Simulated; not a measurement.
# Ce2Si2O8, a composed functional: a self-consistent calculation at fixed positions

Program: an electronic-structure code (development build), plane waves with its own PAW datasets. The cell is a slab in vacuum. It was generated, and needn't be a real material.

## Input

Lengths are in Å, energies in eV and positions fractional. Keys for the starting density, mixing and convergence are left out.

```yaml
crystal:
  lattice:
    - [5.951966, 0.0, 0.0]
    - [2.483346, 5.286891, 0.0]
    - [0.0, 0.0, 12.358825]
  atoms:
    - { symbol: Ce, position: [0.804672, 0.930136, 0.040961] }
    - { symbol: Ce, position: [0.851883, 0.410749, 0.236626] }
    - { symbol: Si, position: [0.339931, 0.41562, 0.032061] }
    - { symbol: Si, position: [0.366165, 0.91171, 0.235673] }
    - { symbol: O, position: [0.074911, 0.030522, 0.170997] }
    - { symbol: O, position: [0.769498, 0.18702, 0.361301] }
    - { symbol: O, position: [0.266089, 0.192969, 0.308621] }
    - { symbol: O, position: [0.069581, 0.512569, 0.106682] }
    - { symbol: O, position: [0.609927, 0.343707, 0.112182] }
    - { symbol: O, position: [0.596343, 0.834369, 0.163345] }
    - { symbol: O, position: [0.954886, 0.662809, 0.364306] }
    - { symbol: O, position: [0.448811, 0.662249, 0.307501] }
kpoints:
  mp_grid: { grid: [4, 4, 1], shift: [0.0, 0.5, 0.0] }
magnetization:
  spin_polarized: false
scf:
  occupations: { method: fermi_dirac, width: 0.0103 }
  lower_state_search: "off"
hamiltonian:
  pseudopotentials: { kind: paw }
  xc: { exchange: { b88: 0.59, slater: 0.41 }, correlation: lyp }
basis:
  ecutwfc: 420
```

## Result

- Free energy: -18695.4397 eV per cell, -1557.9533 eV per atom (its zero depends on the PAW datasets)
- Energy extrapolated to zero smearing: -18695.4351 eV per cell
- Valence electrons: 80
- k-points at the start of the run: 8
- Spin: not polarised

Electrons near each atom are the smooth valence density's integral over a sphere (radii in Å: Ce 1.40, Si 1.40, O 0.95). The spheres may overlap, only waves up to 11 Å⁻¹ are summed, and the values aren't ionic charges.

| Atom | Electrons |
|---|---|
| Ce 1 | 9.34 |
| Ce 2 | 9.51 |
| Si 3 | 4.11 |
| Si 4 | 6.93 |
| O 5 | 5.72 |
| O 6 | 5.26 |
| O 7 | 5.55 |
| O 8 | 5.72 |
| O 9 | 5.71 |
| O 10 | 5.91 |
| O 11 | 5.18 |
| O 12 | 5.69 |

Long-wave Fourier components of the smooth valence density, as its integral over the cell times exp(-iG·r), in electrons:

| h k l | d, Å | Re | Im |
|---|---|---|---|
| 0 0 1 | 12.359 | 18.2 | -56.4 |
| 0 0 2 | 6.179 | -14.8 | -9.93 |
| 1 0 0 | 5.387 | 6.00 | 12.0 |
| 0 1 0 | 5.287 | -1.86 | -2.36 |
| 1 1 0 | 4.976 | -1.68 | -1.02 |
| 1 0 1 | 4.939 | 6.62 | 1.41 |
| 1 0 -1 | 4.939 | -5.70 | 8.54 |
| 0 1 1 | 4.861 | 0.00 | 3.84 |
| 0 1 -1 | 4.861 | 5.32 | -2.03 |
| 1 1 1 | 4.616 | -11.4 | 8.64 |
| 1 1 -1 | 4.616 | 8.84 | 6.41 |
| 0 0 3 | 4.120 | 6.82 | -7.30 |
| 1 0 2 | 4.061 | 4.84 | 3.59 |
| 1 0 -2 | 4.061 | -2.06 | 4.24 |

This state isn't known to be the ground state.
